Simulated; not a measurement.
# S4O8Hg4, PBE: a self-consistent calculation at fixed positions

Program: an electronic-structure code (development build), plane waves with its own PAW datasets. The cell is disordered. It was generated, and needn't be a real material.

## Input

Lengths are in Å, energies in eV and positions fractional. Keys for the starting density, mixing and convergence are left out.

```yaml
crystal:
  lattice:
    - [5.777466, -0.775888, 0.223926]
    - [1.836222, 7.53964, 0.304033]
    - [0.024674, 0.028407, 7.520177]
  atoms:
    - { symbol: S, position: [0.680256, 0.220878, 0.775121] }
    - { symbol: S, position: [0.873982, 0.648582, 0.553615] }
    - { symbol: S, position: [0.490699, 0.520827, 0.010717] }
    - { symbol: S, position: [0.195848, 0.059048, 0.032881] }
    - { symbol: O, position: [0.758456, 0.834501, 0.274264] }
    - { symbol: O, position: [0.951028, 0.14999, 0.314409] }
    - { symbol: O, position: [0.959293, 0.820342, 0.868801] }
    - { symbol: O, position: [0.01875, 0.950933, 0.591305] }
    - { symbol: O, position: [0.746621, 0.067974, 0.081964] }
    - { symbol: O, position: [0.284374, 0.12018, 0.465563] }
    - { symbol: O, position: [0.895529, 0.367562, 0.095052] }
    - { symbol: O, position: [0.667448, 0.036291, 0.48914] }
    - { symbol: Hg, position: [0.43827, 0.831048, 0.738157] }
    - { symbol: Hg, position: [0.162826, 0.363102, 0.757979] }
    - { symbol: Hg, position: [0.285243, 0.770335, 0.320739] }
    - { symbol: Hg, position: [0.569993, 0.387958, 0.400037] }
kpoints:
  mp_grid: { grid: [3, 3, 3], shift: [0.0, 0.0, 0.0] }
magnetization:
  spin_polarized: false
scf:
  occupations: { method: fermi_dirac }
  lower_state_search: "off"
hamiltonian:
  pseudopotentials: { kind: paw }
  xc: pbe
basis:
  ecutwfc: 420
```

## Result

- Free energy: -63359.0998 eV per cell, -3959.9437 eV per atom (its zero depends on the PAW datasets)
- Energy extrapolated to zero smearing: -63358.7816 eV per cell
- Valence electrons: 152
- k-points at the start of the run: 14
- Spin: not polarised

Electrons near each atom are the smooth valence density's integral over a sphere (radii in Å: S 1.32, O 0.95, Hg 1.40). The spheres may overlap, only waves up to 11 Å⁻¹ are summed, and the values aren't ionic charges.

| Atom | Electrons |
|---|---|
| S 1 | 4.72 |
| S 2 | 4.76 |
| S 3 | 4.78 |
| S 4 | 4.68 |
| O 5 | 5.14 |
| O 6 | 5.10 |
| O 7 | 5.13 |
| O 8 | 5.13 |
| O 9 | 5.10 |
| O 10 | 5.16 |
| O 11 | 5.15 |
| O 12 | 5.12 |
| Hg 13 | 18.24 |
| Hg 14 | 18.26 |
| Hg 15 | 18.24 |
| Hg 16 | 18.26 |

Long-wave Fourier components of the smooth valence density, as its integral over the cell times exp(-iG·r), in electrons:

| h k l | d, Å | Re | Im |
|---|---|---|---|
| 0 1 0 | 7.716 | 8.11 | 1.73 |
| 0 0 1 | 7.508 | -22.4 | 3.36 |
| 1 0 0 | 5.796 | -11.5 | -11.6 |
| 0 1 1 | 5.490 | -0.12 | -3.15 |
| 0 1 -1 | 5.278 | -3.26 | -2.06 |
| 1 1 0 | 4.887 | 18.0 | -8.72 |
| 1 0 1 | 4.672 | 27.0 | 6.84 |
| 1 0 -1 | 4.509 | -0.58 | -1.73 |
| 1 -1 0 | 4.417 | -7.21 | 10.8 |
| 1 1 1 | 4.205 | -6.55 | -35.6 |
| 1 1 -1 | 3.995 | -10.8 | 29.8 |
| 0 2 0 | 3.858 | -15.7 | 38.0 |
| 1 -1 1 | 3.816 | -16.6 | 14.9 |
| 1 -1 -1 | 3.798 | 14.9 | 12.0 |

This state isn't known to be the ground state.
